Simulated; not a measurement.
# Mg4O4H4F4, r2SCAN: a self-consistent calculation at fixed positions

Program: an electronic-structure code (development build), plane waves with its own PAW datasets. The cell is strained, with displaced atoms. It was generated, and needn't be a real material.

## Input

Lengths are in Å, energies in eV and positions fractional. Keys for the starting density, mixing and convergence are left out.

```yaml
crystal:
  lattice:
    - [10.020242, 0.09853, 0.018077]
    - [0.029883, 3.067946, 0.03162]
    - [0.008345, 0.048125, 4.808886]
  atoms:
    - { symbol: Mg, position: [0.130205, 0.75213, 0.517167] }
    - { symbol: Mg, position: [0.366289, 0.253317, 0.013449] }
    - { symbol: Mg, position: [0.638216, 0.743411, 0.991193] }
    - { symbol: Mg, position: [0.868095, 0.252569, 0.487328] }
    - { symbol: O, position: [0.453544, 0.742382, 0.776155] }
    - { symbol: O, position: [0.047964, 0.250997, 0.280513] }
    - { symbol: O, position: [0.94885, 0.749881, 0.720723] }
    - { symbol: O, position: [0.548954, 0.247333, 0.221567] }
    - { symbol: H, position: [0.92322, 0.751624, 0.90982] }
    - { symbol: H, position: [0.580803, 0.251085, 0.416176] }
    - { symbol: H, position: [0.423176, 0.748031, 0.585059] }
    - { symbol: H, position: [0.075402, 0.26216, 0.092708] }
    - { symbol: F, position: [0.206483, 0.236659, 0.755618] }
    - { symbol: F, position: [0.294845, 0.750878, 0.253081] }
    - { symbol: F, position: [0.698958, 0.25388, 0.759696] }
    - { symbol: F, position: [0.797441, 0.752063, 0.248764] }
kpoints:
  mp_grid: { grid: [2, 6, 4], shift: [0.5, 0.0, 0.5] }
magnetization:
  spin_polarized: false
scf:
  occupations: { method: fermi_dirac }
  lower_state_search: "off"
hamiltonian:
  pseudopotentials: { kind: paw }
  xc: r2scan
basis:
  ecutwfc: 500
```

## Result

- Free energy: -13302.2968 eV per cell, -831.3935 eV per atom (its zero depends on the PAW datasets)
- Energy extrapolated to zero smearing: -13302.2968 eV per cell
- Valence electrons: 96
- k-points at the start of the run: 24
- Spin: not polarised

Electrons near each atom are the smooth valence density's integral over a sphere (radii in Å: Mg 1.40, O 0.95, H 0.66, F 0.96). The spheres may overlap, only waves up to 11 Å⁻¹ are summed, and the values aren't ionic charges.

| Atom | Electrons |
|---|---|
| Mg 1 | 9.57 |
| Mg 2 | 9.58 |
| Mg 3 | 9.70 |
| Mg 4 | 9.60 |
| O 5 | 5.93 |
| O 6 | 5.97 |
| O 7 | 5.97 |
| O 8 | 5.92 |
| H 9 | 1.11 |
| H 10 | 0.99 |
| H 11 | 1.04 |
| H 12 | 1.11 |
| F 13 | 6.78 |
| F 14 | 6.78 |
| F 15 | 6.79 |
| F 16 | 6.79 |

Long-wave Fourier components of the smooth valence density, as its integral over the cell times exp(-iG·r), in electrons:

| h k l | d, Å | Re | Im |
|---|---|---|---|
| 1 0 0 | 10.019 | 0.15 | 0.33 |
| 2 0 0 | 5.009 | -5.16 | -0.07 |
| 0 0 1 | 4.808 | 0.37 | 0.00 |
| 1 0 1 | 4.340 | -23.0 | 0.28 |
| 1 0 -1 | 4.329 | -23.4 | 0.59 |
| 2 0 1 | 3.474 | 1.70 | -0.27 |
| 2 0 -1 | 3.463 | -4.60 | -0.49 |
| 3 0 0 | 3.340 | 0.92 | 0.49 |
| 0 1 0 | 3.067 | -0.24 | 0.02 |
| 1 1 0 | 2.949 | 0.14 | -0.20 |
| 1 -1 0 | 2.917 | 0.95 | -1.17 |
| 3 0 1 | 2.747 | 20.1 | -0.45 |
| 3 0 -1 | 2.739 | 20.7 | -0.35 |
| 2 1 0 | 2.639 | 3.82 | -0.63 |

This state isn't known to be the ground state.
